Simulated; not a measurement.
# Cu4Si2Mg2S8, a composed functional: a self-consistent calculation at fixed positions

Program: an electronic-structure code (development build), plane waves with its own PAW datasets. The cell matches entry 1562593 of the Crystallography Open Database, at 1.004 times its volume per atom.

## Input

Lengths are in Å, energies in eV and positions fractional. Keys for the starting density, mixing and convergence are left out.

```yaml
crystal:
  lattice:
    - [7.572932, 0.0, 0.0]
    - [0.0, 6.456467, 0.0]
    - [0.0, 0.0, 6.187114]
  atoms:
    - { symbol: Cu, position: [0.25258, 0.17753, 0.4935] }
    - { symbol: Cu, position: [0.24742, 0.82247, 0.9935] }
    - { symbol: Cu, position: [0.74742, 0.17753, 0.4935] }
    - { symbol: Cu, position: [0.75258, 0.82247, 0.9935] }
    - { symbol: Si, position: [0.0, 0.3227, 0.0001] }
    - { symbol: Si, position: [0.5, 0.6773, 0.5001] }
    - { symbol: Mg, position: [0.0, 0.6544, 0.5008] }
    - { symbol: Mg, position: [0.5, 0.3456, 0.0008] }
    - { symbol: S, position: [0.2286, 0.1643, 0.121] }
    - { symbol: S, position: [0.2714, 0.8357, 0.621] }
    - { symbol: S, position: [0.7714, 0.1643, 0.121] }
    - { symbol: S, position: [0.7286, 0.8357, 0.621] }
    - { symbol: S, position: [0.0, 0.3083, 0.6574] }
    - { symbol: S, position: [0.5, 0.6917, 0.1574] }
    - { symbol: S, position: [0.0, 0.6368, 0.1078] }
    - { symbol: S, position: [0.5, 0.3632, 0.6078] }
kpoints:
  mp_grid: { grid: [3, 3, 3], shift: [0.5, 0.5, 0.5] }
magnetization:
  spin_polarized: false
scf:
  occupations: { method: fermi_dirac, width: 0.0217 }
  lower_state_search: "off"
hamiltonian:
  pseudopotentials: { kind: paw }
  xc: { exchange: rpw86, correlation: vwn5 }
basis:
  ecutwfc: 420
```

## Result

- Free energy: -39438.4391 eV per cell, -2464.9024 eV per atom (its zero depends on the PAW datasets)
- Energy extrapolated to zero smearing: -39438.4391 eV per cell
- Valence electrons: 152
- k-points at the start of the run: 8
- Spin: not polarised

Electrons near each atom are the smooth valence density's integral over a sphere (radii in Å: Cu 1.40, Si 1.40, Mg 1.40, S 1.32). The spheres may overlap, only waves up to 11 Å⁻¹ are summed, and the values aren't ionic charges.

| Atom | Electrons |
|---|---|
| Cu 1 | 18.70 |
| Cu 2 | 18.70 |
| Cu 3 | 18.70 |
| Cu 4 | 18.70 |
| Si 5 | 4.10 |
| Si 6 | 4.10 |
| Mg 7 | 9.10 |
| Mg 8 | 9.10 |
| S 9 | 5.61 |
| S 10 | 5.61 |
| S 11 | 5.61 |
| S 12 | 5.61 |
| S 13 | 5.65 |
| S 14 | 5.65 |
| S 15 | 5.62 |
| S 16 | 5.62 |

Long-wave Fourier components of the smooth valence density, as its integral over the cell times exp(-iG·r), in electrons:

| h k l | d, Å | Re | Im |
|---|---|---|---|
| 0 1 0 | 6.457 | 18.7 | 0.00 |
| 1 1 0 | 4.913 | 0.00 | 6.96 |
| 1 -1 0 | 4.913 | 0.00 | -6.96 |
| 1 0 1 | 4.791 | -7.25 | 0.34 |
| 1 0 -1 | 4.791 | -7.25 | -0.34 |
| 0 1 1 | 4.467 | -1.86 | 41.4 |
| 0 1 -1 | 4.467 | 1.86 | 41.4 |
| 1 1 1 | 3.848 | 6.19 | 0.04 |
| 1 1 -1 | 3.848 | 6.19 | -0.04 |
| 1 -1 1 | 3.848 | 6.19 | 0.04 |
| 1 -1 -1 | 3.848 | 6.19 | -0.04 |
| 2 0 0 | 3.787 | -44.6 | 0.00 |
| 2 1 0 | 3.266 | -48.4 | 0.00 |
| 2 -1 0 | 3.266 | -48.4 | 0.00 |

This state isn't known to be the ground state.
